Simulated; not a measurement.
# Pd4Lu4Pb2, PBE: a self-consistent calculation at fixed positions

Program: an electronic-structure code (development build), plane waves with its own PAW datasets. The cell is disordered. It was generated, and needn't be a real material.

## Input

Lengths are in Å, energies in eV and positions fractional. Keys for the starting density, mixing and convergence are left out.

```yaml
crystal:
  lattice:
    - [5.906635, 0.505686, 0.361743]
    - [-0.332311, 7.325229, 0.056814]
    - [-0.459001, 0.526875, 5.455038]
  atoms:
    - { symbol: Pd, position: [0.30634, 0.882362, 0.250121] }
    - { symbol: Pd, position: [0.318251, 0.306155, 0.844104] }
    - { symbol: Pd, position: [0.891576, 0.793997, 0.169618] }
    - { symbol: Pd, position: [0.535531, 0.995149, 0.768394] }
    - { symbol: Lu, position: [0.663796, 0.132929, 0.273858] }
    - { symbol: Lu, position: [0.572233, 0.543972, 0.407686] }
    - { symbol: Lu, position: [0.821126, 0.468821, 0.922358] }
    - { symbol: Lu, position: [0.157446, 0.281647, 0.345718] }
    - { symbol: Pb, position: [0.120494, 0.634732, 0.564586] }
    - { symbol: Pb, position: [0.978202, 0.972793, 0.670147] }
kpoints:
  mp_grid: { grid: [3, 3, 4], shift: [0.0, 0.0, 0.5] }
magnetization:
  spin_polarized: false
scf:
  occupations: { method: fermi_dirac }
  lower_state_search: "off"
hamiltonian:
  pseudopotentials: { kind: paw }
  xc: pbe
basis:
  ecutwfc: 420
```

## Result

- Free energy: -110633.9670 eV per cell, -11063.3967 eV per atom (its zero depends on the PAW datasets)
- Energy extrapolated to zero smearing: -110633.8643 eV per cell
- Valence electrons: 200
- k-points at the start of the run: 18
- Spin: not polarised

Electrons near each atom are the smooth valence density's integral over a sphere (radii in Å: Pd 1.40, Lu 1.40, Pb 1.40). The spheres may overlap, only waves up to 11 Å⁻¹ are summed, and the values aren't ionic charges.

| Atom | Electrons |
|---|---|
| Pd 1 | 17.26 |
| Pd 2 | 17.21 |
| Pd 3 | 17.32 |
| Pd 4 | 17.16 |
| Lu 5 | 22.96 |
| Lu 6 | 22.92 |
| Lu 7 | 22.91 |
| Lu 8 | 22.97 |
| Pb 9 | 12.39 |
| Pb 10 | 12.18 |

Long-wave Fourier components of the smooth valence density, as its integral over the cell times exp(-iG·r), in electrons:

| h k l | d, Å | Re | Im |
|---|---|---|---|
| 0 1 0 | 7.284 | -2.17 | -14.5 |
| 1 0 0 | 5.933 | -5.04 | 7.85 |
| 0 0 1 | 5.467 | -12.2 | -27.7 |
| 1 1 0 | 4.699 | -18.2 | 5.09 |
| 0 1 1 | 4.618 | 3.09 | -9.96 |
| 1 -1 0 | 4.508 | 1.68 | -15.5 |
| 0 1 -1 | 4.162 | -0.74 | 3.58 |
| 1 0 -1 | 4.059 | 4.03 | 15.4 |
| 1 0 1 | 3.983 | 10.3 | 21.0 |
| 1 1 1 | 3.664 | -24.8 | -17.0 |
| 0 2 0 | 3.642 | 14.6 | 9.60 |
| 1 -1 -1 | 3.625 | -20.4 | -18.2 |
| 1 1 -1 | 3.471 | -15.9 | 12.0 |
| 1 -1 1 | 3.347 | -9.88 | -24.2 |

This state isn't known to be the ground state.
